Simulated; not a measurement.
# BeCr, PBE with spin-orbit coupling: a self-consistent calculation at fixed positions

Program: an electronic-structure code (development build), plane waves with its own PAW datasets. The cell is a known structure type with other elements put in, then strained and with its atoms displaced. It was generated, and needn't be a real material.

## Input

Lengths are in Å, energies in eV and positions fractional. Keys for the starting density, mixing and convergence are left out.

```yaml
crystal:
  lattice:
    - [2.69374, 0.03373, -0.012928]
    - [0.03373, 2.782007, 0.041413]
    - [-0.012928, 0.041413, 2.680592]
  atoms:
    - { symbol: Be, position: [0.947499, 0.116023, 0.983117] }
    - { symbol: Cr, position: [0.417938, 0.391916, 0.520086], spin: 3, spin_axis: [-0.00482, 0.01545, 0.99987] }
kpoints:
  mp_grid: { grid: [7, 6, 7], shift: [0.5, 0.0, 0.5] }
magnetization:
  noncollinear: true
  spin_orbit: true
scf:
  occupations: { method: fermi_dirac }
hamiltonian:
  pseudopotentials: { kind: paw_fr }
  xc: pbe
basis:
  ecutwfc: 420
```

## Result

- Free energy: -3468.5569 eV per cell, -1734.2785 eV per atom (its zero depends on the PAW datasets)
- Energy extrapolated to zero smearing: -3468.5214 eV per cell
- Valence electrons: 16
- k-points at the start of the run: 294
- Spin: spinor wavefunctions
- Total spin moment of the cell: about (0.0, 0.0, 0.5) μB

Electrons near each atom are the smooth valence density's integral over a sphere (radii in Å: Be 1.31, Cr 1.40). The spheres may overlap, only waves up to 11 Å⁻¹ are summed, and the values aren't ionic charges. The spin moments are the program's own, under a smooth weight round each atom that overlaps its neighbours', so an atom can show some of a neighbour's spin and they needn't add up to the total.

| Atom | Electrons | Spin moment (x, y, z), μB |
|---|---|---|
| Be 1 | 3.04 | 0.00, 0.00, 0.08 |
| Cr 2 | 13.95 | 0.00, 0.01, 0.42 |

Long-wave Fourier components of the smooth valence density, as its integral over the cell times exp(-iG·r), in electrons:

| h k l | d, Å | Re | Im |
|---|---|---|---|
| 0 1 0 | 2.780 | -6.53 | -6.10 |
| 1 0 0 | 2.693 | -7.09 | -4.14 |
| 0 0 1 | 2.680 | -8.10 | 1.17 |
| 0 1 1 | 1.960 | 5.52 | 3.32 |
| 1 1 0 | 1.959 | 2.39 | 5.89 |
| 1 -1 0 | 1.911 | 6.16 | -0.96 |
| 1 0 -1 | 1.909 | 4.98 | 3.69 |
| 0 1 -1 | 1.901 | 4.27 | 4.40 |
| 1 0 1 | 1.890 | 5.66 | 2.34 |
| 1 1 1 | 1.592 | -2.48 | -4.28 |
| 1 -1 -1 | 1.577 | -4.90 | 0.10 |
| 1 1 -1 | 1.571 | -1.34 | -4.63 |
| 1 -1 1 | 1.535 | -4.52 | 1.21 |
| 0 2 0 | 1.390 | 0.81 | 4.03 |

This state isn't known to be the ground state.
